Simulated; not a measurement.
# AlLiB, r2SCAN: a self-consistent calculation at fixed positions

Program: an electronic-structure code (development build), plane waves with its own PAW datasets. The cell is a known structure type with other elements put in, then strained and with its atoms displaced. It was generated, and needn't be a real material.

## Input

Lengths are in Å, energies in eV and positions fractional. Keys for the starting density, mixing and convergence are left out.

```yaml
crystal:
  lattice:
    - [-0.007004, 2.789499, 2.792368]
    - [2.788919, -0.009549, 2.794912]
    - [2.773082, 2.776207, 0.006288]
  atoms:
    - { symbol: Al, position: [0.061161, 0.024645, 0.963251] }
    - { symbol: Li, position: [0.534208, 0.544549, 0.501955] }
    - { symbol: B, position: [0.301095, 0.276223, 0.234305] }
kpoints:
  mp_grid: { grid: [6, 6, 6], shift: [0.5, 0.5, 0.5] }
magnetization:
  spin_polarized: false
scf:
  occupations: { method: fermi_dirac }
  lower_state_search: "off"
hamiltonian:
  pseudopotentials: { kind: paw }
  xc: r2scan
basis:
  ecutwfc: 500
```

## Result

- Free energy: -901.5343 eV per cell, -300.5114 eV per atom (its zero depends on the PAW datasets)
- Energy extrapolated to zero smearing: -901.5119 eV per cell
- Valence electrons: 9
- k-points at the start of the run: 108
- Spin: not polarised

Electrons near each atom are the smooth valence density's integral over a sphere (radii in Å: Al 1.40, Li 1.40, B 1.15). The spheres may overlap, only waves up to 11 Å⁻¹ are summed, and the values aren't ionic charges.

| Atom | Electrons |
|---|---|
| Al 1 | 1.99 |
| Li 2 | 2.99 |
| B 3 | 2.53 |

Long-wave Fourier components of the smooth valence density, as its integral over the cell times exp(-iG·r), in electrons:

| h k l | d, Å | Re | Im |
|---|---|---|---|
| 0 1 0 | 3.229 | -1.51 | -1.09 |
| 1 0 0 | 3.226 | -1.83 | -1.32 |
| 1 1 1 | 3.215 | -0.51 | 2.23 |
| 0 0 1 | 3.205 | -1.21 | -1.35 |
| 1 1 0 | 2.791 | 0.78 | -0.46 |
| 1 0 1 | 2.788 | 0.88 | -0.18 |
| 0 1 1 | 2.784 | 0.82 | -0.41 |
| 1 -1 0 | 1.978 | 1.71 | 0.06 |
| 1 2 1 | 1.974 | 1.25 | -1.18 |
| 2 1 1 | 1.974 | 1.32 | -1.16 |
| 0 1 -1 | 1.971 | 1.58 | -0.41 |
| 1 0 -1 | 1.968 | 1.63 | -0.35 |
| 1 1 2 | 1.962 | 1.46 | -0.81 |
| 2 0 1 | 1.685 | -1.30 | 0.72 |

This state isn't known to be the ground state.
